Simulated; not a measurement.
# Au2Cl2S2, PBE: a self-consistent calculation at fixed positions

Program: an electronic-structure code (development build), plane waves with its own PAW datasets. The cell is a known structure type with other elements put in, then strained and with its atoms displaced. It was generated, and needn't be a real material.

## Input

Lengths are in Å, energies in eV and positions fractional. Keys for the starting density, mixing and convergence are left out.

```yaml
crystal:
  lattice:
    - [6.050416, -0.083568, 0.168725]
    - [-0.057277, 4.17758, -0.035625]
    - [0.039532, -0.070016, 8.420429]
  atoms:
    - { symbol: Au, position: [0.030275, 0.266154, 0.209746] }
    - { symbol: Au, position: [0.914525, 0.73719, 0.79239] }
    - { symbol: Cl, position: [0.736403, 0.24646, 0.997481] }
    - { symbol: Cl, position: [0.268359, 0.752683, 0.984892] }
    - { symbol: S, position: [0.341703, 0.227338, 0.359331] }
    - { symbol: S, position: [0.653728, 0.749663, 0.610829] }
kpoints:
  mp_grid: { grid: [3, 4, 2], shift: [0.0, 0.5, 0.5] }
magnetization:
  spin_polarized: false
scf:
  occupations: { method: fermi_dirac }
  lower_state_search: "off"
hamiltonian:
  pseudopotentials: { kind: paw }
  xc: pbe
total_charge: 1
basis:
  ecutwfc: 420
```

## Result

- Free energy: -30259.5465 eV per cell, -5043.2578 eV per atom (its zero depends on the PAW datasets)
- Energy extrapolated to zero smearing: -30259.3423 eV per cell
- Valence electrons: 63
- k-points at the start of the run: 12
- Spin: not polarised

Electrons near each atom are the smooth valence density's integral over a sphere (radii in Å: Au 1.40, Cl 1.28, S 1.32). The spheres may overlap, only waves up to 11 Å⁻¹ are summed, and the values aren't ionic charges.

| Atom | Electrons |
|---|---|
| Au 1 | 17.52 |
| Au 2 | 17.55 |
| Cl 3 | 5.98 |
| Cl 4 | 5.93 |
| S 5 | 4.84 |
| S 6 | 4.91 |

Long-wave Fourier components of the smooth valence density, as its integral over the cell times exp(-iG·r), in electrons:

| h k l | d, Å | Re | Im |
|---|---|---|---|
| 0 0 1 | 8.415 | 14.4 | -0.05 |
| 1 0 0 | 6.048 | 24.0 | 5.19 |
| 1 0 1 | 4.988 | -5.66 | -0.83 |
| 1 0 -1 | 4.838 | 24.4 | 2.65 |
| 0 0 2 | 4.208 | -15.7 | 1.37 |
| 0 1 0 | 4.176 | -1.92 | 0.06 |
| 0 1 -1 | 3.765 | 30.6 | -0.23 |
| 0 1 1 | 3.717 | -31.9 | -0.39 |
| 1 0 2 | 3.507 | -20.6 | -3.14 |
| 1 -1 0 | 3.481 | 3.65 | 1.18 |
| 1 0 -2 | 3.403 | -22.2 | -2.01 |
| 1 1 0 | 3.393 | -8.34 | -2.39 |
| 1 -1 1 | 3.253 | 11.4 | 3.91 |
| 1 -1 -1 | 3.181 | -28.6 | -3.33 |

This state isn't known to be the ground state.
